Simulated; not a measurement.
# Ge2Ag2Ba, PBE0: a self-consistent calculation at fixed positions

Program: an electronic-structure code (development build), plane waves with its own PAW datasets. The cell is strained, with displaced atoms. It was generated, and needn't be a real material.

## Input

Lengths are in Å, energies in eV and positions fractional. Keys for the starting density, mixing and convergence are left out.

```yaml
crystal:
  lattice:
    - [-0.004742, 4.508567, 0.000982]
    - [4.611588, -0.004742, 0.008711]
    - [2.293257, 2.250766, -5.202295]
  atoms:
    - { symbol: Ge, position: [0.358118, 0.361718, 0.290118] }
    - { symbol: Ge, position: [0.597369, 0.5644, 0.763363] }
    - { symbol: Ag, position: [0.735309, 0.229024, 0.506144] }
    - { symbol: Ag, position: [0.334291, 0.786155, 0.469697] }
    - { symbol: Ba, position: [0.966813, 0.989767, 0.020854] }
kpoints:
  mp_grid: { grid: [3, 3, 2], shift: [0, 0, 0] }
magnetization:
  spin_polarized: false
scf:
  occupations: { method: cold, width: 0.0695 }
hamiltonian:
  pseudopotentials: { kind: paw }
  xc: pbe0
basis:
  ecutwfc: 420
```

## Result

The hybrid ran on the mesh above. Its free energy and density were then corrected to a 4×4×4 mesh, by adding the change that a PBE run showed between the two meshes.

- Free energy: -29731.9368 eV per cell, -5946.3874 eV per atom (its zero depends on the PAW datasets)
- Valence electrons: 76
- k-points at the start of the run: 10
- Spin: not polarised

Electrons near each atom are the smooth valence density's integral over a sphere (radii in Å: Ge 1.40, Ag 1.40, Ba 1.40). The spheres may overlap, only waves up to 11 Å⁻¹ are summed, and the values aren't ionic charges.

| Atom | Electrons |
|---|---|
| Ge 1 | 13.10 |
| Ge 2 | 12.94 |
| Ag 3 | 18.31 |
| Ag 4 | 18.37 |
| Ba 5 | 7.41 |

Long-wave Fourier components of the smooth valence density, as its integral over the cell times exp(-iG·r), in electrons:

| h k l | d, Å | Re | Im |
|---|---|---|---|
| 0 0 1 | 5.207 | -27.9 | -3.02 |
| 0 1 0 | 4.223 | -6.82 | -4.11 |
| 0 1 1 | 4.211 | -8.39 | -1.18 |
| 1 0 0 | 4.138 | -20.1 | 0.85 |
| 1 0 1 | 4.137 | -2.72 | -0.02 |
| 1 -1 0 | 3.227 | -2.29 | 3.20 |
| 1 1 1 | 3.220 | -1.46 | 9.15 |
| 0 1 -1 | 2.779 | 7.19 | 6.16 |
| 0 1 2 | 2.768 | 18.0 | -2.38 |
| 1 0 -1 | 2.751 | 25.0 | 2.20 |
| 1 0 2 | 2.750 | 15.9 | -2.98 |
| 1 -1 1 | 2.746 | 26.8 | -2.37 |
| 1 1 0 | 2.743 | 25.8 | -3.52 |
| 1 -1 -1 | 2.740 | 21.2 | -5.08 |

This state isn't known to be the ground state.
